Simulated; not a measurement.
# SnZr2Sb3, r2SCAN: a self-consistent calculation at fixed positions

Program: an electronic-structure code (development build), plane waves with its own PAW datasets. The cell is a known structure type with other elements put in, at an estimated volume, with no exact symmetry. It was generated, and needn't be a real material.

## Input

Lengths are in Å, energies in eV and positions fractional. Keys for the starting density, mixing and convergence are left out.

```yaml
crystal:
  lattice:
    - [4.1792697, -0.05266202, 0.13675171]
    - [-0.05266202, 4.13657363, -0.15545997]
    - [0.30183307, -0.34312564, 8.84051441]
  atoms:
    - { symbol: Sn, position: [0.005912, 0.020285, 0.006363] }
    - { symbol: Zr, position: [0.009716, 0.498298, 0.726839] }
    - { symbol: Zr, position: [0.51728, 0.018025, 0.263606] }
    - { symbol: Sb, position: [0.487782, 0.500306, 0.992712] }
    - { symbol: Sb, position: [0.957801, 0.521052, 0.394242] }
    - { symbol: Sb, position: [0.484475, 0.997652, 0.613996] }
kpoints:
  mp_grid: { grid: [4, 4, 2], shift: [0.0, 0.0, 0.0] }
magnetization:
  spin_polarized: false
scf:
  occupations: { method: fermi_dirac }
  lower_state_search: "off"
hamiltonian:
  pseudopotentials: { kind: paw }
  xc: r2scan
basis:
  ecutwfc: 500
```

## Result

- Free energy: -33929.1363 eV per cell, -5654.8560 eV per atom (its zero depends on the PAW datasets)
- Energy extrapolated to zero smearing: -33929.0989 eV per cell
- Valence electrons: 83
- k-points at the start of the run: 20
- Spin: not polarised

Electrons near each atom are the smooth valence density's integral over a sphere (radii in Å: Sn 1.40, Zr 1.40, Sb 1.40). The spheres may overlap, only waves up to 11 Å⁻¹ are summed, and the values aren't ionic charges.

| Atom | Electrons |
|---|---|
| Sn 1 | 12.38 |
| Zr 2 | 9.87 |
| Zr 3 | 9.86 |
| Sb 4 | 13.24 |
| Sb 5 | 13.16 |
| Sb 6 | 13.17 |

Long-wave Fourier components of the smooth valence density, as its integral over the cell times exp(-iG·r), in electrons:

| h k l | d, Å | Re | Im |
|---|---|---|---|
| 0 0 1 | 8.807 | 2.85 | 0.59 |
| 0 0 2 | 4.404 | 10.1 | -1.00 |
| 1 0 0 | 4.171 | -1.07 | 1.02 |
| 0 1 0 | 4.127 | -0.83 | -0.61 |
| 1 0 1 | 3.869 | 2.40 | -1.92 |
| 0 1 -1 | 3.849 | -0.08 | -0.14 |
| 1 0 -1 | 3.678 | -4.89 | -2.94 |
| 0 1 1 | 3.634 | -0.18 | -4.16 |
| 1 0 2 | 3.132 | -3.16 | 12.5 |
| 0 1 -2 | 3.131 | -0.82 | 16.7 |
| 1 -1 0 | 2.966 | -11.6 | -2.28 |
| 0 0 3 | 2.936 | 28.7 | -0.07 |
| 1 0 -2 | 2.934 | 3.49 | -13.6 |
| 0 1 2 | 2.904 | -2.75 | -15.8 |

This state isn't known to be the ground state.
